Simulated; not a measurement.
# NiAu, PBE: a self-consistent calculation at fixed positions

Program: an electronic-structure code (development build), plane waves with its own PAW datasets. The cell is a known structure type with other elements put in, then strained and with its atoms displaced. It was generated, and needn't be a real material.

## Input

Lengths are in Å, energies in eV and positions fractional. Keys for the starting density, mixing and convergence are left out.

```yaml
crystal:
  lattice:
    - [3.125116, 0.021, -0.052873]
    - [0.021, 3.055638, -0.00387]
    - [-0.052873, -0.00387, 2.976971]
  atoms:
    - { symbol: Ni, position: [0.544854, 0.496287, 0.648007] }
    - { symbol: Au, position: [0.013743, 0.962154, 0.016275] }
kpoints:
  mp_grid: { grid: [6, 6, 6], shift: [0.0, 0.5, 0.5] }
magnetization:
  spin_polarized: false
scf:
  occupations: { method: fermi_dirac }
  lower_state_search: "off"
hamiltonian:
  pseudopotentials: { kind: paw }
  xc: pbe
basis:
  ecutwfc: 420
```

## Result

- Free energy: -18988.2819 eV per cell, -9494.1409 eV per atom (its zero depends on the PAW datasets)
- Energy extrapolated to zero smearing: -18988.2443 eV per cell
- Valence electrons: 37
- k-points at the start of the run: 108
- Spin: not polarised

Electrons near each atom are the smooth valence density's integral over a sphere (radii in Å: Ni 1.38, Au 1.40). The spheres may overlap, only waves up to 11 Å⁻¹ are summed, and the values aren't ionic charges.

| Atom | Electrons |
|---|---|
| Ni 1 | 17.86 |
| Au 2 | 18.04 |

Long-wave Fourier components of the smooth valence density, as its integral over the cell times exp(-iG·r), in electrons:

| h k l | d, Å | Re | Im |
|---|---|---|---|
| 1 0 0 | 3.123 | -1.27 | 2.83 |
| 0 1 0 | 3.055 | -2.18 | 2.49 |
| 0 0 1 | 2.976 | 3.46 | 9.72 |
| 1 1 0 | 2.199 | 19.0 | -1.66 |
| 1 0 -1 | 2.193 | 17.1 | 6.93 |
| 1 -1 0 | 2.170 | 18.2 | -5.91 |
| 0 1 -1 | 2.134 | 13.7 | 11.6 |
| 0 1 1 | 2.129 | 14.5 | -7.63 |
| 1 0 1 | 2.118 | 11.4 | -11.7 |
| 1 1 -1 | 1.791 | -1.90 | -4.48 |
| 1 -1 -1 | 1.772 | -2.17 | -6.75 |
| 1 1 1 | 1.747 | 1.98 | 8.89 |
| 1 -1 1 | 1.735 | 1.85 | 6.49 |
| 2 0 0 | 1.562 | 11.1 | -5.13 |

This state isn't known to be the ground state.
